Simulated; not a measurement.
# Zn6Ho2, a composed functional: a self-consistent calculation at fixed positions

Program: an electronic-structure code (development build), plane waves with its own PAW datasets. The cell is a known structure type with other elements put in, at an estimated volume. It was generated, and needn't be a real material.

## Input

Lengths are in Å, energies in eV and positions fractional. Keys for the starting density, mixing and convergence are left out.

```yaml
crystal:
  lattice:
    - [3.198086, 4.780244, 0.0]
    - [3.198086, -4.780244, 0.0]
    - [0.0, 0.0, -4.317843]
  atoms:
    - { symbol: Zn, position: [0.8249, 0.1751, 0.75] }
    - { symbol: Zn, position: [0.1751, 0.8249, 0.25] }
    - { symbol: Zn, position: [0.3079, 0.1179, 0.75] }
    - { symbol: Zn, position: [0.6921, 0.8821, 0.25] }
    - { symbol: Zn, position: [0.1179, 0.3079, 0.25] }
    - { symbol: Zn, position: [0.8821, 0.6921, 0.75] }
    - { symbol: Ho, position: [0.3679, 0.6321, 0.75] }
    - { symbol: Ho, position: [0.6321, 0.3679, 0.25] }
kpoints:
  mp_grid: { grid: [4, 4, 4], shift: [0.0, 0.0, 0.5] }
magnetization:
  spin_polarized: false
scf:
  occupations: { method: gaussian, width: 0.0487 }
hamiltonian:
  pseudopotentials: { kind: paw }
  xc: { exchange: r2scan, correlation: pbesol }
basis:
  ecutwfc: 500
```

## Result

- Free energy: -42662.9368 eV per cell, -5332.8671 eV per atom (its zero depends on the PAW datasets)
- Energy extrapolated to zero smearing: -42662.9102 eV per cell
- Valence electrons: 114
- k-points at the start of the run: 32 (the crystal's symmetry wasn't imposed)
- Spin: not polarised

Electrons near each atom are the smooth valence density's integral over a sphere (radii in Å: Zn 1.40, Ho 1.40). The spheres may overlap, only waves up to 11 Å⁻¹ are summed, and the values aren't ionic charges.

| Atom | Electrons |
|---|---|
| Zn 1 | 11.38 |
| Zn 2 | 11.38 |
| Zn 3 | 11.44 |
| Zn 4 | 11.44 |
| Zn 5 | 11.44 |
| Zn 6 | 11.44 |
| Ho 7 | 19.02 |
| Ho 8 | 19.02 |

Long-wave Fourier components of the smooth valence density, as the integral over the cell of the density times exp(-iG·r), in electrons:

| h k l | d, Å | Re | Im |
|---|---|---|---|
| 0 1 0 | 5.316 | -6.47 | 0.00 |
| 1 0 0 | 5.316 | -6.47 | 0.00 |
| 1 -1 0 | 4.780 | -0.06 | 0.00 |
| 0 1 1 | 3.352 | -10.1 | 0.00 |
| 0 1 -1 | 3.352 | 10.1 | 0.00 |
| 1 0 1 | 3.352 | 10.1 | 0.00 |
| 1 0 -1 | 3.352 | -10.1 | 0.00 |
| 1 -1 1 | 3.204 | -9.57 | 0.00 |
| 1 -1 -1 | 3.204 | 9.59 | 0.00 |
| 1 1 0 | 3.198 | 14.4 | 0.00 |
| 1 -2 0 | 2.852 | 2.75 | 0.00 |
| 2 -1 0 | 2.852 | 2.75 | 0.00 |
| 0 2 0 | 2.658 | -21.9 | 0.00 |
| 2 0 0 | 2.658 | -21.9 | 0.00 |

This state isn't known to be the ground state. Spin polarisation was switched off, and a magnetic state may lie much lower.
